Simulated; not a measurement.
# Tl2Gd4, r2SCAN: a self-consistent calculation at fixed positions

Program: an electronic-structure code (development build), plane waves with its own PAW datasets. The cell is disordered. It was generated, and needn't be a real material.

## Input

Lengths are in Å, energies in eV and positions fractional. Keys for the starting density, mixing and convergence are left out.

```yaml
crystal:
  lattice:
    - [6.590867, 0.71692, 0.315103]
    - [0.412346, 4.745024, -0.983834]
    - [-0.595349, 1.248637, 5.854467]
  atoms:
    - { symbol: Tl, position: [0.956025, 0.823961, 0.484992] }
    - { symbol: Tl, position: [0.015002, 0.307729, 0.273908] }
    - { symbol: Gd, position: [0.647312, 0.906797, 0.087266] }
    - { symbol: Gd, position: [0.308249, 0.492523, 0.941642] }
    - { symbol: Gd, position: [0.845782, 0.35404, 0.76967] }
    - { symbol: Gd, position: [0.384955, 0.973262, 0.562028] }
kpoints:
  mp_grid: { grid: [3, 4, 3], shift: [0.5, 0.5, 0.5] }
magnetization:
  spin_polarized: false
scf:
  occupations: { method: fermi_dirac, width: 0.1329 }
  lower_state_search: standard
hamiltonian:
  pseudopotentials: { kind: paw }
  xc: r2scan
basis:
  ecutwfc: 500
```

## Result

- Free energy: -60269.6501 eV per cell, -10044.9417 eV per atom (its zero depends on the PAW datasets)
- Energy extrapolated to zero smearing: -60269.2646 eV per cell
- Valence electrons: 98
- k-points at the start of the run: 18
- Spin: not polarised

Electrons near each atom are the smooth valence density's integral over a sphere (radii in Å: Tl 1.40, Gd 1.40). The spheres may overlap, only waves up to 11 Å⁻¹ are summed, and the values aren't ionic charges.

| Atom | Electrons |
|---|---|
| Tl 1 | 11.55 |
| Tl 2 | 11.51 |
| Gd 3 | 15.89 |
| Gd 4 | 15.87 |
| Gd 5 | 15.89 |
| Gd 6 | 15.86 |

Long-wave Fourier components of the smooth valence density, as its integral over the cell times exp(-iG·r), in electrons:

| h k l | d, Å | Re | Im |
|---|---|---|---|
| 1 0 0 | 6.526 | 4.08 | 2.47 |
| 0 0 1 | 6.013 | 2.58 | 6.72 |
| 0 1 0 | 4.784 | 3.90 | -2.15 |
| 1 0 -1 | 4.489 | -13.7 | 8.70 |
| 1 0 1 | 4.358 | -9.80 | 0.61 |
| 1 1 0 | 4.239 | -14.9 | -5.21 |
| 0 1 1 | 3.748 | -12.8 | -14.2 |
| 0 1 -1 | 3.739 | -23.7 | 5.62 |
| 1 -1 0 | 3.565 | -14.6 | 17.7 |
| 1 1 -1 | 3.493 | -5.92 | 2.71 |
| 1 1 1 | 3.438 | 6.48 | 25.1 |
| 2 0 0 | 3.263 | -0.30 | 20.7 |
| 1 -1 -1 | 3.091 | -5.06 | 38.6 |
| 1 -1 1 | 3.042 | 16.9 | 16.6 |

This state isn't known to be the ground state.
